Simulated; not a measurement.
# Na2I2O6, PBE: a self-consistent calculation at fixed positions

Program: an electronic-structure code (development build), plane waves with its own PAW datasets. The cell is disordered. It was generated, and needn't be a real material.

## Input

Lengths are in Å, energies in eV and positions fractional. Keys for the starting density, mixing and convergence are left out.

```yaml
crystal:
  lattice:
    - [5.446115, 0.154904, 1.512191]
    - [0.162618, 5.870546, 1.782356]
    - [-1.435554, -0.267301, 4.857059]
  atoms:
    - { symbol: Na, position: [0.174106, 0.948171, 0.796253] }
    - { symbol: Na, position: [0.483051, 0.154156, 0.25766] }
    - { symbol: I, position: [0.913963, 0.625155, 0.478153] }
    - { symbol: I, position: [0.948991, 0.356444, 0.047978] }
    - { symbol: O, position: [0.527365, 0.726433, 0.21657] }
    - { symbol: O, position: [0.624303, 0.244412, 0.742776] }
    - { symbol: O, position: [0.499832, 0.576425, 0.914242] }
    - { symbol: O, position: [0.251452, 0.571824, 0.184849] }
    - { symbol: O, position: [0.294268, 0.399872, 0.751568] }
    - { symbol: O, position: [0.72934, 0.84214, 0.800241] }
kpoints:
  mp_grid: { grid: [3, 3, 4], shift: [0.0, 0.0, 0.0] }
magnetization:
  spin_polarized: false
scf:
  occupations: { method: fermi_dirac }
  lower_state_search: "off"
hamiltonian:
  pseudopotentials: { kind: paw }
  xc: pbe
basis:
  ecutwfc: 420
```

## Result

- Free energy: -21383.1294 eV per cell, -2138.3129 eV per atom (its zero depends on the PAW datasets)
- Energy extrapolated to zero smearing: -21383.0358 eV per cell
- Valence electrons: 88
- k-points at the start of the run: 19
- Spin: not polarised

Electrons near each atom are the smooth valence density's integral over a sphere (radii in Å: Na 1.40, I 1.40, O 0.95). The spheres may overlap, only waves up to 11 Å⁻¹ are summed, and the values aren't ionic charges.

| Atom | Electrons |
|---|---|
| Na 1 | 8.15 |
| Na 2 | 8.18 |
| I 3 | 14.83 |
| I 4 | 14.95 |
| O 5 | 5.29 |
| O 6 | 5.26 |
| O 7 | 5.20 |
| O 8 | 5.33 |
| O 9 | 5.29 |
| O 10 | 5.27 |

Long-wave Fourier components of the smooth valence density, as its integral over the cell times exp(-iG·r), in electrons:

| h k l | d, Å | Re | Im |
|---|---|---|---|
| 0 1 0 | 5.930 | -19.0 | 1.16 |
| 1 0 0 | 5.600 | 4.19 | 3.49 |
| 0 0 1 | 4.942 | 10.7 | 2.24 |
| 1 1 0 | 4.382 | -12.5 | -0.29 |
| 0 1 1 | 4.301 | -2.05 | -4.33 |
| 1 -1 0 | 3.819 | -7.46 | -4.11 |
| 1 0 -1 | 3.797 | -3.27 | -7.14 |
| 1 0 1 | 3.620 | -2.95 | -2.24 |
| 1 1 1 | 3.510 | 9.23 | -5.32 |
| 0 1 -1 | 3.436 | -1.12 | -17.0 |
| 1 -1 -1 | 3.320 | -6.62 | 6.52 |
| 1 1 -1 | 3.088 | 12.5 | -23.1 |
| 0 2 0 | 2.965 | -3.27 | -2.53 |
| 0 2 1 | 2.839 | -16.7 | 22.6 |

This state isn't known to be the ground state.
